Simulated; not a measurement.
# NaCd4As3, r2SCAN: a self-consistent calculation at fixed positions

Program: an electronic-structure code (development build), plane waves with its own PAW datasets. The cell is strained, with displaced atoms. It was generated, and needn't be a real material.

## Input

Lengths are in Å, energies in eV and positions fractional. Keys for the starting density, mixing and convergence are left out.

```yaml
crystal:
  lattice:
    - [2.171287, 3.718448, 0.077926]
    - [-2.358799, 3.826708, 0.058427]
    - [0.111648, -2.316643, 11.131466]
  atoms:
    - { symbol: Na, position: [0.491567, 0.527343, 0.501236] }
    - { symbol: Cd, position: [0.122943, 0.077348, 0.295011] }
    - { symbol: Cd, position: [0.912534, 0.901537, 0.717595] }
    - { symbol: Cd, position: [0.291356, 0.291483, 0.901698] }
    - { symbol: Cd, position: [0.682746, 0.725581, 0.110279] }
    - { symbol: As, position: [0.20278, 0.213843, 0.651187] }
    - { symbol: As, position: [0.823585, 0.768614, 0.343647] }
    - { symbol: As, position: [0.013918, 0.990213, 0.998845] }
kpoints:
  mp_grid: { grid: [5, 5, 2], shift: [0.0, 0.5, 0.5] }
magnetization:
  spin_polarized: false
scf:
  occupations: { method: fermi_dirac }
  lower_state_search: "off"
hamiltonian:
  pseudopotentials: { kind: paw }
  xc: r2scan
basis:
  ecutwfc: 500
```

## Result

- Free energy: -49157.2136 eV per cell, -6144.6517 eV per atom (its zero depends on the PAW datasets)
- Energy extrapolated to zero smearing: -49157.2111 eV per cell
- Valence electrons: 134
- k-points at the start of the run: 25
- Spin: not polarised

Electrons near each atom are the smooth valence density's integral over a sphere (radii in Å: Na 1.40, Cd 1.40, As 1.40). The spheres may overlap, only waves up to 11 Å⁻¹ are summed, and the values aren't ionic charges.

| Atom | Electrons |
|---|---|
| Na 1 | 8.25 |
| Cd 2 | 18.80 |
| Cd 3 | 18.76 |
| Cd 4 | 18.68 |
| Cd 5 | 18.71 |
| As 6 | 14.12 |
| As 7 | 14.21 |
| As 8 | 14.11 |

Long-wave Fourier components of the smooth valence density, as its integral over the cell times exp(-iG·r), in electrons:

| h k l | d, Å | Re | Im |
|---|---|---|---|
| 0 0 1 | 11.171 | 10.6 | -0.85 |
| 0 0 2 | 5.586 | -10.1 | 1.50 |
| 0 1 0 | 3.944 | 28.7 | 4.32 |
| 0 1 -1 | 3.851 | -16.5 | -0.01 |
| 1 0 0 | 3.786 | 26.7 | -5.63 |
| 1 1 -1 | 3.729 | 19.7 | -0.50 |
| 0 0 3 | 3.724 | 35.0 | 0.42 |
| 1 1 0 | 3.704 | -16.2 | -1.81 |
| 1 0 -1 | 3.683 | -16.6 | -2.35 |
| 0 1 1 | 3.599 | 25.8 | -1.11 |
| 1 0 1 | 3.495 | 16.5 | 2.47 |
| 0 1 -2 | 3.398 | -34.7 | -2.80 |
| 1 1 -2 | 3.390 | 21.5 | -2.08 |
| 1 1 1 | 3.336 | -33.2 | 3.15 |

This state isn't known to be the ground state.
